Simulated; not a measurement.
# ClBrO2Sc2, PBE: a self-consistent calculation at fixed positions

Program: an electronic-structure code (development build), plane waves with its own PAW datasets. The cell is a crystal's, with a point defect. It was generated, and needn't be a real material.

## Input

Lengths are in Å, energies in eV and positions fractional. Keys for the starting density, mixing and convergence are left out.

```yaml
crystal:
  lattice:
    - [3.455753, -0.000344, 0.000508]
    - [-0.000384, 3.848448, 0.000177]
    - [0.001244, 0.000389, 8.466557]
  atoms:
    - { symbol: Cl, position: [0.240271, 0.25637, 0.15382] }
    - { symbol: Br, position: [0.728687, 0.759791, 0.833094] }
    - { symbol: O, position: [0.765113, 0.750718, 0.48274] }
    - { symbol: O, position: [0.250358, 0.228448, 0.528228] }
    - { symbol: Sc, position: [0.754263, 0.240381, 0.395561] }
    - { symbol: Sc, position: [0.240772, 0.758043, 0.581769] }
kpoints:
  mp_grid: { grid: [5, 5, 2], shift: [0.5, 0.0, 0.5] }
magnetization:
  spin_polarized: false
scf:
  occupations: { method: fermi_dirac }
  lower_state_search: "off"
hamiltonian:
  pseudopotentials: { kind: paw }
  xc: pbe
basis:
  ecutwfc: 420
```

## Result

- Free energy: -9279.9017 eV per cell, -1546.6503 eV per atom (its zero depends on the PAW datasets)
- Energy extrapolated to zero smearing: -9279.9017 eV per cell
- Valence electrons: 48
- k-points at the start of the run: 25
- Spin: not polarised

Electrons near each atom are the smooth valence density's integral over a sphere (radii in Å: Cl 1.28, Br 1.40, O 0.95, Sc 1.40). The spheres may overlap, only waves up to 11 Å⁻¹ are summed, and the values aren't ionic charges.

| Atom | Electrons |
|---|---|
| Cl 1 | 6.17 |
| Br 2 | 6.10 |
| O 3 | 5.90 |
| O 4 | 5.86 |
| Sc 5 | 10.02 |
| Sc 6 | 10.73 |

Long-wave Fourier components of the smooth valence density, as its integral over the cell times exp(-iG·r), in electrons:

| h k l | d, Å | Re | Im |
|---|---|---|---|
| 0 0 1 | 8.467 | -21.2 | -0.54 |
| 0 0 2 | 4.233 | 12.1 | -0.63 |
| 0 1 0 | 3.848 | 1.63 | -0.42 |
| 0 1 1 | 3.504 | -14.4 | -0.89 |
| 0 1 -1 | 3.503 | 11.8 | -1.63 |
| 1 0 0 | 3.456 | 0.83 | -0.67 |
| 1 0 1 | 3.200 | 1.61 | -0.60 |
| 1 0 -1 | 3.199 | -3.60 | 0.52 |
| 0 1 2 | 2.848 | 4.27 | 1.83 |
| 0 1 -2 | 2.848 | -2.64 | 1.55 |
| 0 0 3 | 2.822 | -11.6 | 0.48 |
| 1 0 2 | 2.677 | -16.7 | -1.85 |
| 1 0 -2 | 2.677 | 18.1 | -0.95 |
| 1 -1 0 | 2.571 | 1.82 | -0.39 |

This state isn't known to be the ground state.
